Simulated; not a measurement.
# ReF6K2, r2SCAN with spin-orbit coupling: a self-consistent calculation at fixed positions

Program: an electronic-structure code (development build), plane waves with its own PAW datasets. The cell is strained, with displaced atoms. It was generated, and needn't be a real material.

## Input

Lengths are in Å, energies in eV and positions fractional. Keys for the starting density, mixing and convergence are left out.

```yaml
crystal:
  lattice:
    - [3.059507, 5.132046, 0.110706]
    - [-2.985749, 5.089462, 0.094473]
    - [0.012649, 0.092307, 4.614875]
  atoms:
    - { symbol: Re, position: [0.989472, 0.001957, 0.961654] }
    - { symbol: F, position: [0.314229, 0.855673, 0.242307] }
    - { symbol: F, position: [0.798866, 0.358322, 0.255492] }
    - { symbol: F, position: [0.87666, 0.841598, 0.230824] }
    - { symbol: F, position: [0.131291, 0.171727, 0.762024] }
    - { symbol: F, position: [0.163593, 0.720725, 0.77962] }
    - { symbol: F, position: [0.689016, 0.123854, 0.796699] }
    - { symbol: K, position: [0.351603, 0.289021, 0.311796] }
    - { symbol: K, position: [0.672777, 0.625551, 0.692452] }
kpoints:
  mp_grid: { grid: [4, 4, 4], shift: [0.5, 0.5, 0.0] }
magnetization:
  noncollinear: true
  spin_orbit: true
scf:
  occupations: { method: fermi_dirac, width: 0.0138 }
hamiltonian:
  pseudopotentials: { kind: paw_fr }
  xc: r2scan
basis:
  ecutwfc: 500
```

## Result

- Free energy: -18801.8531 eV per cell, -2089.0948 eV per atom (its zero depends on the PAW datasets)
- Energy extrapolated to zero smearing: -18801.8463 eV per cell
- Valence electrons: 75
- k-points at the start of the run: 32
- Spin: spinor wavefunctions, with every site's spin moment under 0.01 μB

Electrons near each atom are the smooth valence density's integral over a sphere (radii in Å: Re 1.40, F 0.96, K 1.40). The spheres may overlap, only waves up to 11 Å⁻¹ are summed, and the values aren't ionic charges.

| Atom | Electrons |
|---|---|
| Re 1 | 15.31 |
| F 2 | 6.71 |
| F 3 | 6.71 |
| F 4 | 6.82 |
| F 5 | 6.84 |
| F 6 | 6.93 |
| F 7 | 6.87 |
| K 8 | 7.81 |
| K 9 | 7.83 |

Long-wave Fourier components of the smooth valence density, as the integral over the cell of the density times exp(-iG·r), in electrons:

| h k l | d, Å | Re | Im |
|---|---|---|---|
| 1 0 0 | 5.234 | 13.6 | 1.88 |
| 0 1 0 | 5.170 | 15.0 | -0.36 |
| 1 1 0 | 5.107 | 15.8 | -1.47 |
| 0 0 1 | 4.612 | 10.1 | 2.03 |
| 1 0 1 | 3.504 | 10.9 | 5.00 |
| 1 1 1 | 3.493 | 13.2 | 6.73 |
| 0 1 1 | 3.469 | 12.3 | 3.38 |
| 1 0 -1 | 3.419 | 12.2 | -3.13 |
| 0 1 -1 | 3.415 | 13.0 | -1.33 |
| 1 1 -1 | 3.357 | 10.8 | -0.27 |
| 1 -1 0 | 3.022 | 7.67 | -5.82 |
| 2 1 0 | 2.985 | 8.03 | 2.41 |
| 1 2 0 | 2.949 | 7.09 | 11.0 |
| 2 0 0 | 2.617 | -10.8 | 0.13 |

A later search on this cell and these settings reached a state 150 meV per atom lower, so the state above isn't the ground state.
